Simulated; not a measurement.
# Ag2ErIn, a composed functional +U: a self-consistent calculation at fixed positions

Program: an electronic-structure code (development build), plane waves with its own PAW datasets. The cell is a known structure type with other elements put in, then strained and with its atoms displaced. It was generated, and needn't be a real material.

## Input

Lengths are in Å, energies in eV and positions fractional. Keys for the starting density, mixing and convergence are left out.

```yaml
crystal:
  lattice:
    - [0.009831, 3.502437, 3.521285]
    - [3.531218, -0.00917, 3.540287]
    - [3.517226, 3.507445, 0.004822]
  atoms:
    - { symbol: Ag, position: [0.226703, 0.293642, 0.262219] }
    - { symbol: Ag, position: [0.841346, 0.797945, 0.725189] }
    - { symbol: Er, position: [0.005505, 0.040075, 0.026321] }
    - { symbol: In, position: [0.492528, 0.463222, 0.50621] }
kpoints:
  mp_grid: { grid: [5, 5, 5], shift: [0.0, 0.0, 0.5] }
magnetization:
  spin_polarized: false
scf:
  occupations: { method: fermi_dirac }
hamiltonian:
  pseudopotentials: { kind: paw }
  xc: { exchange: { rpw86: 0.63, b88: 0.37 }, correlation: pbe }
  hubbard:
    projectors: all-electron-ortho-atomic
    sites: [{ species: Er, l: f, u_eff: 5.46 }]
basis:
  ecutwfc: 420
```

## Result

- Free energy: -33027.7826 eV per cell, -8256.9456 eV per atom (its zero depends on the PAW datasets)
- Energy extrapolated to zero smearing: -33027.7511 eV per cell
- Valence electrons: 73
- k-points at the start of the run: 63
- Spin: not polarised

Electrons near each atom are the smooth valence density's integral over a sphere (radii in Å: Ag 1.40, Er 1.40, In 1.40). The spheres may overlap, only waves up to 11 Å⁻¹ are summed, and the values aren't ionic charges.

| Atom | Electrons |
|---|---|
| Ag 1 | 18.12 |
| Ag 2 | 18.16 |
| Er 3 | 20.13 |
| In 4 | 11.55 |

Eigenvalues of the Hubbard occupation matrices (for one spin):

- Er 3 4f: 0.00 0.99 0.99 0.99 0.99 0.99 1.00

Long-wave Fourier components of the smooth valence density, as its integral over the cell times exp(-iG·r), in electrons:

| h k l | d, Å | Re | Im |
|---|---|---|---|
| 0 1 0 | 4.080 | 7.82 | -6.57 |
| 1 1 1 | 4.066 | -0.60 | -6.30 |
| 0 0 1 | 4.058 | 4.00 | -2.61 |
| 1 0 0 | 4.050 | 18.1 | -3.28 |
| 1 1 0 | 3.528 | 0.78 | 10.4 |
| 0 1 1 | 3.519 | -3.93 | 1.99 |
| 1 0 1 | 3.510 | -2.46 | 1.59 |
| 1 2 1 | 2.500 | 30.6 | -19.6 |
| 0 1 -1 | 2.493 | 39.0 | -6.32 |
| 1 -1 0 | 2.486 | 38.7 | 3.12 |
| 1 1 2 | 2.484 | 35.8 | -14.8 |
| 1 0 -1 | 2.483 | 37.3 | -2.59 |
| 2 1 1 | 2.483 | 30.9 | -15.2 |
| 1 2 0 | 2.133 | 0.21 | -3.34 |

This state isn't known to be the ground state.
